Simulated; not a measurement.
# Pb2O6K4, PBE: a self-consistent calculation at fixed positions

Program: an electronic-structure code (development build), plane waves with its own PAW datasets. The cell is a known structure type with other elements put in, then strained and with its atoms displaced. It was generated, and needn't be a real material.

## Input

Lengths are in Å, energies in eV and positions fractional. Keys for the starting density, mixing and convergence are left out.

```yaml
crystal:
  lattice:
    - [5.430437, 3.718754, -0.00672]
    - [5.346822, -3.597829, -0.06835]
    - [0.041635, -0.049434, -6.03777]
  atoms:
    - { symbol: Pb, position: [0.066892, 0.909056, 0.742467] }
    - { symbol: Pb, position: [0.900575, 0.087124, 0.241531] }
    - { symbol: O, position: [0.113228, 0.147346, 0.00621] }
    - { symbol: O, position: [0.882682, 0.881084, 0.492516] }
    - { symbol: O, position: [0.888363, 0.864026, 8.8e-05] }
    - { symbol: O, position: [0.098307, 0.123881, 0.500532] }
    - { symbol: O, position: [0.352772, 0.628394, 0.836845] }
    - { symbol: O, position: [0.618072, 0.402014, 0.342269] }
    - { symbol: K, position: [0.476944, 0.176951, 0.763334] }
    - { symbol: K, position: [0.509337, 0.798606, 0.231161] }
    - { symbol: K, position: [0.799798, 0.525095, 0.75325] }
    - { symbol: K, position: [0.190515, 0.483241, 0.256607] }
kpoints:
  mp_grid: { grid: [3, 3, 3], shift: [0.0, 0.5, 0.0] }
magnetization:
  spin_polarized: false
scf:
  occupations: { method: fermi_dirac }
  lower_state_search: "off"
hamiltonian:
  pseudopotentials: { kind: paw }
  xc: pbe
basis:
  ecutwfc: 420
```

## Result

- Free energy: -33366.3113 eV per cell, -2780.5259 eV per atom (its zero depends on the PAW datasets)
- Energy extrapolated to zero smearing: -33366.3097 eV per cell
- Valence electrons: 100
- k-points at the start of the run: 14
- Spin: not polarised

Electrons near each atom are the smooth valence density's integral over a sphere (radii in Å: Pb 1.40, O 0.95, K 1.40). The spheres may overlap, only waves up to 11 Å⁻¹ are summed, and the values aren't ionic charges.

| Atom | Electrons |
|---|---|
| Pb 1 | 12.48 |
| Pb 2 | 12.36 |
| O 3 | 5.58 |
| O 4 | 5.74 |
| O 5 | 5.68 |
| O 6 | 5.67 |
| O 7 | 5.51 |
| O 8 | 5.48 |
| K 9 | 7.82 |
| K 10 | 7.86 |
| K 11 | 7.83 |
| K 12 | 7.84 |

Long-wave Fourier components of the smooth valence density, as its integral over the cell times exp(-iG·r), in electrons:

| h k l | d, Å | Re | Im |
|---|---|---|---|
| 1 0 0 | 6.117 | 20.0 | 1.27 |
| 0 0 1 | 6.037 | 1.26 | -0.37 |
| 0 1 0 | 5.989 | 16.8 | 1.45 |
| 1 1 0 | 5.387 | 21.2 | 1.61 |
| 1 0 -1 | 4.310 | -6.74 | -4.96 |
| 0 1 1 | 4.298 | -6.03 | 4.55 |
| 1 0 1 | 4.284 | 4.69 | -3.17 |
| 0 1 -1 | 4.206 | 6.25 | 2.42 |
| 1 1 1 | 4.048 | -3.74 | -1.25 |
| 1 1 -1 | 3.991 | -0.70 | 1.23 |
| 1 -1 0 | 3.657 | 22.9 | 1.88 |
| 2 1 0 | 3.253 | 10.1 | 3.52 |
| 1 2 0 | 3.195 | 4.76 | 4.00 |
| 1 -1 -1 | 3.152 | -27.5 | 5.55 |

This state isn't known to be the ground state.
